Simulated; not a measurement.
# Ga4Au4Mg4, r2SCAN: a self-consistent calculation at fixed positions

Program: an electronic-structure code (development build), plane waves with its own PAW datasets. The cell is a known structure type with other elements put in, then strained and with its atoms displaced. It was generated, and needn't be a real material.

## Input

Lengths are in Å, energies in eV and positions fractional. Keys for the starting density, mixing and convergence are left out.

```yaml
crystal:
  lattice:
    - [6.968009, -0.011256, 0.006261]
    - [-0.00702, 4.301198, 0.003976]
    - [0.006649, 0.00677, 7.434637]
  atoms:
    - { symbol: Ga, position: [0.182149, 0.294559, 0.084064] }
    - { symbol: Ga, position: [0.314777, 0.733529, 0.570685] }
    - { symbol: Ga, position: [0.652073, 0.31015, 0.420201] }
    - { symbol: Ga, position: [0.837561, 0.749563, 0.902706] }
    - { symbol: Au, position: [0.272167, 0.30315, 0.389246] }
    - { symbol: Au, position: [0.179868, 0.73262, 0.91249] }
    - { symbol: Au, position: [0.790255, 0.268271, 0.112397] }
    - { symbol: Au, position: [0.700849, 0.693803, 0.592202] }
    - { symbol: Mg, position: [0.000817, 0.200019, 0.719078] }
    - { symbol: Mg, position: [0.477466, 0.748184, 0.187667] }
    - { symbol: Mg, position: [0.492876, 0.257087, 0.823302] }
    - { symbol: Mg, position: [0.983471, 0.750845, 0.310848] }
kpoints:
  mp_grid: { grid: [3, 4, 3], shift: [0.0, 0.0, 0.0] }
magnetization:
  spin_polarized: false
scf:
  occupations: { method: fermi_dirac }
  lower_state_search: "off"
hamiltonian:
  pseudopotentials: { kind: paw }
  xc: r2scan
basis:
  ecutwfc: 500
```

## Result

- Free energy: -75523.1308 eV per cell, -6293.5942 eV per atom (its zero depends on the PAW datasets)
- Energy extrapolated to zero smearing: -75523.0691 eV per cell
- Valence electrons: 168
- k-points at the start of the run: 19
- Spin: not polarised

Electrons near each atom are the smooth valence density's integral over a sphere (radii in Å: Ga 1.40, Au 1.40, Mg 1.40). The spheres may overlap, only waves up to 11 Å⁻¹ are summed, and the values aren't ionic charges.

| Atom | Electrons |
|---|---|
| Ga 1 | 12.51 |
| Ga 2 | 12.23 |
| Ga 3 | 12.64 |
| Ga 4 | 12.32 |
| Au 5 | 18.15 |
| Au 6 | 18.17 |
| Au 7 | 18.01 |
| Au 8 | 18.23 |
| Mg 9 | 8.85 |
| Mg 10 | 8.82 |
| Mg 11 | 8.74 |
| Mg 12 | 8.83 |

Long-wave Fourier components of the smooth valence density, as its integral over the cell times exp(-iG·r), in electrons:

| h k l | d, Å | Re | Im |
|---|---|---|---|
| 0 0 1 | 7.435 | 1.40 | -3.39 |
| 1 0 0 | 6.968 | 3.68 | -2.24 |
| 1 0 1 | 5.089 | 18.6 | 0.83 |
| 1 0 -1 | 5.080 | 23.8 | -4.44 |
| 0 1 0 | 4.301 | -19.3 | 1.46 |
| 0 1 1 | 3.726 | -16.5 | 2.89 |
| 0 1 -1 | 3.720 | 28.8 | -7.85 |
| 0 0 2 | 3.717 | 13.7 | 4.11 |
| 1 -1 0 | 3.665 | 5.47 | -3.16 |
| 1 1 0 | 3.655 | 5.04 | 3.59 |
| 2 0 0 | 3.484 | -34.9 | -4.32 |
| 1 -1 -1 | 3.288 | -20.6 | -2.40 |
| 1 -1 1 | 3.287 | -10.6 | 5.17 |
| 1 1 1 | 3.283 | 4.94 | 7.97 |

This state isn't known to be the ground state.
